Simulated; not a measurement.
# Re3O9, r2SCAN: a self-consistent calculation at fixed positions

Program: an electronic-structure code (development build), plane waves with its own PAW datasets. The cell is a slab in vacuum. It was generated, and needn't be a real material.

## Input

Lengths are in Å, energies in eV and positions fractional. Keys for the starting density, mixing and convergence are left out.

```yaml
crystal:
  lattice:
    - [3.767292, 0.0, 0.0]
    - [0.057091, -3.803909, 0.0]
    - [0.0, 0.0, 21.910846]
  atoms:
    - { symbol: Re, position: [0.990901, 0.997603, 0.046791] }
    - { symbol: Re, position: [0.996787, 0.00364, 0.218407] }
    - { symbol: Re, position: [0.966566, 0.993364, 0.391515] }
    - { symbol: O, position: [0.012513, 0.000121, 0.131452] }
    - { symbol: O, position: [0.991185, 0.016177, 0.307815] }
    - { symbol: O, position: [0.988047, 0.982319, 0.475233] }
    - { symbol: O, position: [0.021399, 0.487844, 0.042126] }
    - { symbol: O, position: [0.007086, 0.490366, 0.220672] }
    - { symbol: O, position: [0.995545, 0.479944, 0.396166] }
    - { symbol: O, position: [0.496383, 0.994036, 0.041549] }
    - { symbol: O, position: [0.493219, 0.97999, 0.217604] }
    - { symbol: O, position: [0.500225, 0.976593, 0.394599] }
kpoints:
  mp_grid: { grid: [5, 5, 1], shift: [0.5, 0.5, 0.0] }
magnetization:
  spin_polarized: false
scf:
  occupations: { method: fermi_dirac }
  lower_state_search: "off"
hamiltonian:
  pseudopotentials: { kind: paw }
  xc: r2scan
basis:
  ecutwfc: 500
```

## Result

- Free energy: -37753.7817 eV per cell, -3146.1485 eV per atom (its zero depends on the PAW datasets)
- Energy extrapolated to zero smearing: -37753.7062 eV per cell
- Valence electrons: 99
- k-points at the start of the run: 13
- Spin: not polarised

Electrons near each atom are the smooth valence density's integral over a sphere (radii in Å: Re 1.40, O 0.95). The spheres may overlap, only waves up to 11 Å⁻¹ are summed, and the values aren't ionic charges.

| Atom | Electrons |
|---|---|
| Re 1 | 14.52 |
| Re 2 | 14.61 |
| Re 3 | 15.03 |
| O 4 | 5.79 |
| O 5 | 5.82 |
| O 6 | 5.54 |
| O 7 | 5.78 |
| O 8 | 5.79 |
| O 9 | 5.80 |
| O 10 | 5.81 |
| O 11 | 5.81 |
| O 12 | 5.85 |

Long-wave Fourier components of the smooth valence density, as its integral over the cell times exp(-iG·r), in electrons:

| h k l | d, Å | Re | Im |
|---|---|---|---|
| 0 0 1 | 21.911 | 5.87 | -61.0 |
| 0 0 2 | 10.955 | 4.68 | 1.25 |
| 0 0 3 | 7.304 | 8.59 | -23.5 |
| 0 0 4 | 5.478 | 5.56 | 4.22 |
| 0 0 5 | 4.382 | 30.1 | -26.3 |
| 0 1 0 | 3.804 | 43.9 | 0.57 |
| 1 0 0 | 3.767 | 43.5 | 1.96 |
| 0 1 1 | 3.748 | 0.50 | -28.0 |
| 0 1 -1 | 3.748 | 0.52 | 26.5 |
| 1 0 1 | 3.712 | 1.41 | -29.7 |
| 1 0 -1 | 3.712 | -0.83 | 24.3 |
| 0 0 6 | 3.652 | -14.6 | -39.0 |
| 0 1 2 | 3.594 | 1.37 | 0.81 |
| 0 1 -2 | 3.594 | 1.90 | 0.89 |

This state isn't known to be the ground state.
